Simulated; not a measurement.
# B3Pb3Dy3, LDA: a self-consistent calculation at fixed positions

Program: an electronic-structure code (development build), plane waves with its own PAW datasets. The cell is a known structure type with other elements put in, then strained and with its atoms displaced. It was generated, and needn't be a real material.

## Input

Lengths are in Å, energies in eV and positions fractional. Keys for the starting density, mixing and convergence are left out.

```yaml
crystal:
  lattice:
    - [3.614242, 6.263597, -0.005478]
    - [-3.366279, 6.120435, 0.019553]
    - [-0.014782, 0.004799, 4.063191]
  atoms:
    - { symbol: B, position: [0.104199, 0.89934, 0.050146] }
    - { symbol: Pb, position: [0.287857, 0.712076, 0.524502] }
    - { symbol: Pb, position: [0.73948, 0.024109, 0.546585] }
    - { symbol: Pb, position: [0.009539, 0.248831, 0.509244] }
    - { symbol: Dy, position: [0.544649, 0.442835, 0.993069] }
    - { symbol: Dy, position: [0.357298, 0.038785, 0.051215] }
    - { symbol: Dy, position: [0.991285, 0.587006, 0.027882] }
    - { symbol: B, position: [0.349557, 0.249744, 0.502332] }
    - { symbol: B, position: [0.648656, 0.68778, 0.535685] }
kpoints:
  mp_grid: { grid: [3, 3, 5], shift: [0.5, 0.0, 0.5] }
magnetization:
  spin_polarized: false
scf:
  occupations: { method: cold, width: 0.0155 }
  lower_state_search: "off"
hamiltonian:
  pseudopotentials: { kind: paw }
  xc: lda
basis:
  ecutwfc: 420
```

## Result

- Free energy: -66413.4489 eV per cell, -7379.2721 eV per atom (its zero depends on the PAW datasets)
- Energy extrapolated to zero smearing: -66413.4502 eV per cell
- Valence electrons: 111
- k-points at the start of the run: 23
- Spin: not polarised

Electrons near each atom are the smooth valence density's integral over a sphere (radii in Å: B 1.15, Pb 1.40, Dy 1.40). The spheres may overlap, only waves up to 11 Å⁻¹ are summed, and the values aren't ionic charges.

| Atom | Electrons |
|---|---|
| B 1 | 2.54 |
| Pb 2 | 12.43 |
| Pb 3 | 12.19 |
| Pb 4 | 12.27 |
| Dy 5 | 18.08 |
| Dy 6 | 18.19 |
| Dy 7 | 17.96 |
| B 8 | 2.58 |
| B 9 | 2.34 |

Long-wave Fourier components of the smooth valence density, as its integral over the cell times exp(-iG·r), in electrons:

| h k l | d, Å | Re | Im |
|---|---|---|---|
| 1 1 0 | 6.188 | -0.61 | -1.78 |
| 1 0 0 | 6.185 | -3.10 | -9.90 |
| 0 1 0 | 5.974 | -4.29 | -2.12 |
| 0 0 1 | 4.063 | 14.1 | -2.10 |
| 2 1 0 | 3.616 | -33.7 | 5.51 |
| 1 2 0 | 3.490 | -23.0 | -4.19 |
| 1 -1 0 | 3.488 | -11.4 | -10.2 |
| 1 0 -1 | 3.404 | -5.35 | -5.18 |
| 1 1 1 | 3.400 | -16.7 | 7.26 |
| 1 1 -1 | 3.393 | -10.3 | -6.79 |
| 1 0 1 | 3.388 | -15.8 | -6.95 |
| 0 1 1 | 3.372 | -16.0 | 0.53 |
| 0 1 -1 | 3.348 | -15.8 | 2.96 |
| 2 2 0 | 3.094 | 16.9 | 5.78 |

This state isn't known to be the ground state.
